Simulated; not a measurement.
# Sc4P4Se2, a composed functional: a self-consistent calculation at fixed positions

Program: an electronic-structure code (development build), plane waves with its own PAW datasets. The cell is a known structure type with other elements put in, at an estimated volume. It was generated, and needn't be a real material.

## Input

Lengths are in Å, energies in eV and positions fractional. Keys for the starting density, mixing and convergence are left out.

```yaml
crystal:
  lattice:
    - [7.418169, 0.0, 0.0]
    - [0.0, 7.418169, 0.0]
    - [0.0, 0.0, 4.059125]
  atoms:
    - { symbol: Sc, position: [0.17314, 0.67314, 0.5] }
    - { symbol: Sc, position: [0.32686, 0.17314, 0.5] }
    - { symbol: Sc, position: [0.82686, 0.32686, 0.5] }
    - { symbol: Sc, position: [0.67314, 0.82686, 0.5] }
    - { symbol: P, position: [0.37478, 0.87478, 0.0] }
    - { symbol: P, position: [0.12522, 0.37478, 0.0] }
    - { symbol: P, position: [0.62522, 0.12522, 0.0] }
    - { symbol: P, position: [0.87478, 0.62522, 0.0] }
    - { symbol: Se, position: [0.0, 0.0, 0.0] }
    - { symbol: Se, position: [0.5, 0.5, 0.0] }
kpoints:
  mp_grid: { grid: [1, 1, 3], shift: [0, 0, 0] }
magnetization:
  spin_polarized: false
scf:
  occupations: { method: fermi_dirac }
hamiltonian:
  pseudopotentials: { kind: paw }
  xc: { exchange: pbe, correlation: pbe, exx: { coeff: 0.361 } }
basis:
  ecutwfc: 420
```

## Result

The hybrid ran on the mesh above. Its free energy and density were then corrected to a 3×3×5 mesh, by adding the change that a PBE run showed between the two meshes.

- Free energy: -22519.5425 eV per cell, -2251.9542 eV per atom (its zero depends on the PAW datasets)
- Valence electrons: 96
- k-points at the start of the run: 2
- Spin: not polarised

Electrons near each atom are the smooth valence density's integral over a sphere (radii in Å: Sc 1.40, P 1.39, Se 1.40). The spheres may overlap, only waves up to 11 Å⁻¹ are summed, and the values aren't ionic charges.

| Atom | Electrons |
|---|---|
| Sc 1 | 9.13 |
| Sc 2 | 9.13 |
| Sc 3 | 9.13 |
| Sc 4 | 9.13 |
| P 5 | 4.34 |
| P 6 | 4.34 |
| P 7 | 4.34 |
| P 8 | 4.34 |
| Se 9 | 14.81 |
| Se 10 | 14.81 |

Long-wave Fourier components of the smooth valence density, as its integral over the cell times exp(-iG·r), in electrons:

| h k l | d, Å | Re | Im |
|---|---|---|---|
| 1 1 0 | 5.245 | 13.0 | 0.00 |
| 1 -1 0 | 5.245 | 13.0 | 0.00 |
| 0 0 1 | 4.059 | 6.83 | 0.00 |
| 0 2 0 | 3.709 | 8.04 | 0.00 |
| 2 0 0 | 3.709 | 8.04 | 0.00 |
| 1 2 0 | 3.317 | -13.4 | 0.00 |
| 1 -2 0 | 3.317 | 13.4 | 0.00 |
| 2 1 0 | 3.317 | 13.4 | 0.00 |
| 2 -1 0 | 3.317 | -13.4 | 0.00 |
| 1 1 1 | 3.210 | 24.3 | 0.00 |
| 1 1 -1 | 3.210 | 24.3 | 0.00 |
| 1 -1 1 | 3.210 | 24.3 | 0.00 |
| 1 -1 -1 | 3.210 | 24.3 | 0.00 |
| 0 2 1 | 2.738 | 33.2 | 0.00 |

This state isn't known to be the ground state.
